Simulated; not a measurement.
# Re3AsSe3Br, a composed functional: a self-consistent calculation at fixed positions

Program: an electronic-structure code (development build), plane waves with its own PAW datasets. The cell is a crystal's, with a point defect. It was generated, and needn't be a real material.

## Input

Lengths are in Å, energies in eV and positions fractional. Keys for the starting density, mixing and convergence are left out.

```yaml
crystal:
  lattice:
    - [6.019103, -0.087918, 0.069826]
    - [-1.730523, 5.686976, 0.064939]
    - [-1.551902, -2.029511, 5.238385]
  atoms:
    - { symbol: Re, position: [0.989245, 0.996294, 0.610222] }
    - { symbol: Re, position: [0.598875, 0.989627, 0.988973] }
    - { symbol: Re, position: [0.002865, 0.612605, 0.007116] }
    - { symbol: As, position: [0.437458, 0.442465, 0.43891] }
    - { symbol: Se, position: [0.431148, 0.441387, 0.053911] }
    - { symbol: Se, position: [0.061208, 0.4205, 0.422514] }
    - { symbol: Se, position: [0.409103, 0.057599, 0.418712] }
    - { symbol: Br, position: [0.081103, 0.150661, 0.121601] }
kpoints:
  mp_grid: { grid: [2, 2, 2], shift: [0, 0, 0] }
magnetization:
  spin_polarized: false
scf:
  occupations: { method: fermi_dirac }
hamiltonian:
  pseudopotentials: { kind: paw }
  xc:
    exchange: pbe
    correlation: pbe
    exx: [{ coeff: 0.246, omega: 1.193 }, { coeff: 0.053 }]
basis:
  ecutwfc: 420
```

## Result

The hybrid ran on the mesh above. Its free energy and density were then corrected to a 4×4×4 mesh, by adding the change that a PBE run showed between the two meshes.

- Free energy: -56633.4414 eV per cell, -7079.1802 eV per atom (its zero depends on the PAW datasets)
- Valence electrons: 115
- k-points at the start of the run: 8
- Spin: not polarised

Electrons near each atom are the smooth valence density's integral over a sphere (radii in Å: Re 1.40, As 1.40, Se 1.40, Br 1.40). The spheres may overlap, only waves up to 11 Å⁻¹ are summed, and the values aren't ionic charges.

| Atom | Electrons |
|---|---|
| Re 1 | 13.03 |
| Re 2 | 13.08 |
| Re 3 | 13.02 |
| As 4 | 14.77 |
| Se 5 | 15.07 |
| Se 6 | 15.42 |
| Se 7 | 15.09 |
| Br 8 | 6.87 |

Long-wave Fourier components of the smooth valence density, as its integral over the cell times exp(-iG·r), in electrons:

| h k l | d, Å | Re | Im |
|---|---|---|---|
| 1 0 0 | 5.365 | -4.43 | -18.2 |
| 0 1 0 | 5.305 | -6.12 | -16.2 |
| 0 0 1 | 5.286 | -4.60 | -18.1 |
| 1 -1 0 | 4.832 | 7.33 | 3.35 |
| 1 0 -1 | 4.680 | 6.37 | 2.70 |
| 0 1 -1 | 4.643 | 5.32 | 0.07 |
| 1 -1 1 | 3.568 | -5.86 | 4.04 |
| 1 -1 -1 | 3.565 | -6.05 | -1.29 |
| 1 1 -1 | 3.456 | -1.88 | 1.61 |
| 1 0 1 | 3.237 | -14.6 | 21.4 |
| 0 1 1 | 3.223 | -13.6 | 24.1 |
| 1 1 0 | 3.199 | -11.6 | 19.7 |
| 2 -1 0 | 2.891 | -14.4 | -0.13 |
| 1 -2 0 | 2.863 | -16.3 | 1.35 |

This state isn't known to be the ground state.
